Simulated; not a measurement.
# Zn12Ho6, PBE: a self-consistent calculation at fixed positions

Program: an electronic-structure code (development build), plane waves with its own PAW datasets. The cell is a slab in vacuum. It was generated, and needn't be a real material.

## Input

Lengths are in Å, energies in eV and positions fractional. Keys for the starting density, mixing and convergence are left out.

```yaml
crystal:
  lattice:
    - [5.610991, 0.0, 0.0]
    - [-1.660498, 4.033378, 0.0]
    - [0.0, 0.0, 24.37889]
  atoms:
    - { symbol: Zn, position: [0.183567, 0.608441, 0.195646] }
    - { symbol: Zn, position: [0.13171, 0.157755, 0.421541] }
    - { symbol: Zn, position: [0.108577, 0.594798, 0.626548] }
    - { symbol: Zn, position: [0.574509, 0.286935, 0.060548] }
    - { symbol: Zn, position: [0.638984, 0.848157, 0.281197] }
    - { symbol: Zn, position: [0.620749, 0.410205, 0.518595] }
    - { symbol: Zn, position: [0.758486, 0.953877, 0.034899] }
    - { symbol: Zn, position: [0.82202, 0.452283, 0.250039] }
    - { symbol: Zn, position: [0.785091, 0.907319, 0.461412] }
    - { symbol: Zn, position: [0.324259, 0.195045, 0.165345] }
    - { symbol: Zn, position: [0.301673, 0.623611, 0.367527] }
    - { symbol: Zn, position: [0.265597, 0.240664, 0.605135] }
    - { symbol: Ho, position: [0.747182, 0.005702, 0.162858] }
    - { symbol: Ho, position: [0.709306, 0.354565, 0.375286] }
    - { symbol: Ho, position: [0.726349, 0.99591, 0.598344] }
    - { symbol: Ho, position: [0.19909, 0.531796, 0.067143] }
    - { symbol: Ho, position: [0.226002, 0.122295, 0.287356] }
    - { symbol: Ho, position: [0.136548, 0.636969, 0.503162] }
kpoints:
  mp_grid: { grid: [4, 5, 1], shift: [0.0, 0.0, 0.0] }
magnetization:
  spin_polarized: false
scf:
  occupations: { method: fermi_dirac }
  lower_state_search: "off"
hamiltonian:
  pseudopotentials: { kind: paw }
  xc: pbe
basis:
  ecutwfc: 420
```

## Result

- Free energy: -107730.3883 eV per cell, -5985.0216 eV per atom (its zero depends on the PAW datasets)
- Energy extrapolated to zero smearing: -107728.2993 eV per cell
- Valence electrons: 270
- k-points at the start of the run: 11
- Spin: not polarised

Electrons near each atom are the smooth valence density's integral over a sphere (radii in Å: Zn 1.40, Ho 1.40). The spheres may overlap, only waves up to 11 Å⁻¹ are summed, and the values aren't ionic charges.

| Atom | Electrons |
|---|---|
| Zn 1 | 11.55 |
| Zn 2 | 11.66 |
| Zn 3 | 11.45 |
| Zn 4 | 11.43 |
| Zn 5 | 11.39 |
| Zn 6 | 11.32 |
| Zn 7 | 11.31 |
| Zn 8 | 11.51 |
| Zn 9 | 11.61 |
| Zn 10 | 11.40 |
| Zn 11 | 11.39 |
| Zn 12 | 11.47 |
| Ho 13 | 18.99 |
| Ho 14 | 18.97 |
| Ho 15 | 18.95 |
| Ho 16 | 18.96 |
| Ho 17 | 19.00 |
| Ho 18 | 18.96 |

Long-wave Fourier components of the smooth valence density, as its integral over the cell times exp(-iG·r), in electrons:

| h k l | d, Å | Re | Im |
|---|---|---|---|
| 0 0 1 | 24.379 | -56.8 | -101 |
| 0 0 2 | 12.189 | 24.6 | -48.7 |
| 0 0 3 | 8.126 | -0.76 | 6.49 |
| 0 0 4 | 6.095 | -13.4 | -30.7 |
| 1 0 0 | 5.189 | 6.47 | 1.04 |
| 1 0 1 | 5.075 | -13.9 | 5.02 |
| 1 0 -1 | 5.075 | -12.9 | -6.20 |
| 0 0 5 | 4.876 | 20.4 | -26.1 |
| 1 0 2 | 4.774 | 1.53 | 5.46 |
| 1 0 -2 | 4.774 | 7.93 | 8.93 |
| 1 0 3 | 4.373 | -10.7 | 0.92 |
| 1 0 -3 | 4.373 | -8.55 | -4.97 |
| 0 0 6 | 4.063 | -5.53 | -3.72 |
| 0 1 0 | 4.033 | -2.45 | -19.0 |

This state isn't known to be the ground state.
